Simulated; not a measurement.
# TeTmSb4Bi2, r2SCAN: a self-consistent calculation at fixed positions

Program: an electronic-structure code (development build), plane waves with its own PAW datasets. The cell is a known structure type with other elements put in, then strained and with its atoms displaced. It was generated, and needn't be a real material.

## Input

Lengths are in Å, energies in eV and positions fractional. Keys for the starting density, mixing and convergence are left out.

```yaml
crystal:
  lattice:
    - [4.372904, -0.000222, 0.00045]
    - [-0.000222, 4.374066, -0.000664]
    - [0.001107, -0.001633, 10.761718]
  atoms:
    - { symbol: Te, position: [0.016743, 0.99383, 0.495662] }
    - { symbol: Tm, position: [0.020368, 0.988986, 0.996104] }
    - { symbol: Sb, position: [0.461672, 0.9932, 0.845275] }
    - { symbol: Sb, position: [0.031425, 0.51944, 0.858483] }
    - { symbol: Sb, position: [0.480889, 0.982869, 0.139657] }
    - { symbol: Sb, position: [0.007738, 0.50543, 0.140451] }
    - { symbol: Bi, position: [0.502682, 0.513926, 0.735148] }
    - { symbol: Bi, position: [0.48109, 0.480345, 0.262821] }
kpoints:
  mp_grid: { grid: [4, 4, 2], shift: [0.0, 0.0, 0.0] }
magnetization:
  spin_polarized: false
scf:
  occupations: { method: cold, width: 0.0252 }
  lower_state_search: standard
hamiltonian:
  pseudopotentials: { kind: paw }
  xc: r2scan
basis:
  ecutwfc: 500
```

## Result

- Free energy: -70719.9820 eV per cell, -8839.9978 eV per atom (its zero depends on the PAW datasets)
- Energy extrapolated to zero smearing: -70719.9822 eV per cell
- Valence electrons: 129
- k-points at the start of the run: 20
- Spin: not polarised

Electrons near each atom are the smooth valence density's integral over a sphere (radii in Å: Te 1.40, Tm 1.40, Sb 1.40, Bi 1.40). The spheres may overlap, only waves up to 11 Å⁻¹ are summed, and the values aren't ionic charges.

| Atom | Electrons |
|---|---|
| Te 1 | 13.91 |
| Tm 2 | 21.91 |
| Sb 3 | 13.81 |
| Sb 4 | 13.79 |
| Sb 5 | 13.72 |
| Sb 6 | 13.72 |
| Bi 7 | 13.41 |
| Bi 8 | 13.32 |

Long-wave Fourier components of the smooth valence density, as its integral over the cell times exp(-iG·r), in electrons:

| h k l | d, Å | Re | Im |
|---|---|---|---|
| 0 0 1 | 10.762 | 39.5 | 0.98 |
| 0 0 2 | 5.381 | -1.75 | 0.73 |
| 0 1 0 | 4.374 | 9.83 | 4.90 |
| 1 0 0 | 4.373 | 9.77 | -11.7 |
| 0 1 -1 | 4.053 | 10.2 | 2.19 |
| 0 1 1 | 4.052 | 5.47 | 3.73 |
| 1 0 1 | 4.051 | 10.3 | -5.56 |
| 1 0 -1 | 4.051 | 8.17 | -4.64 |
| 0 0 3 | 3.587 | -25.4 | -2.38 |
| 0 1 -2 | 3.395 | 43.2 | 0.02 |
| 1 0 2 | 3.394 | 48.8 | 1.25 |
| 0 1 2 | 3.394 | 43.3 | 2.52 |
| 1 0 -2 | 3.393 | 43.1 | -2.99 |
| 1 -1 0 | 3.093 | 5.21 | -5.17 |

This state isn't known to be the ground state.
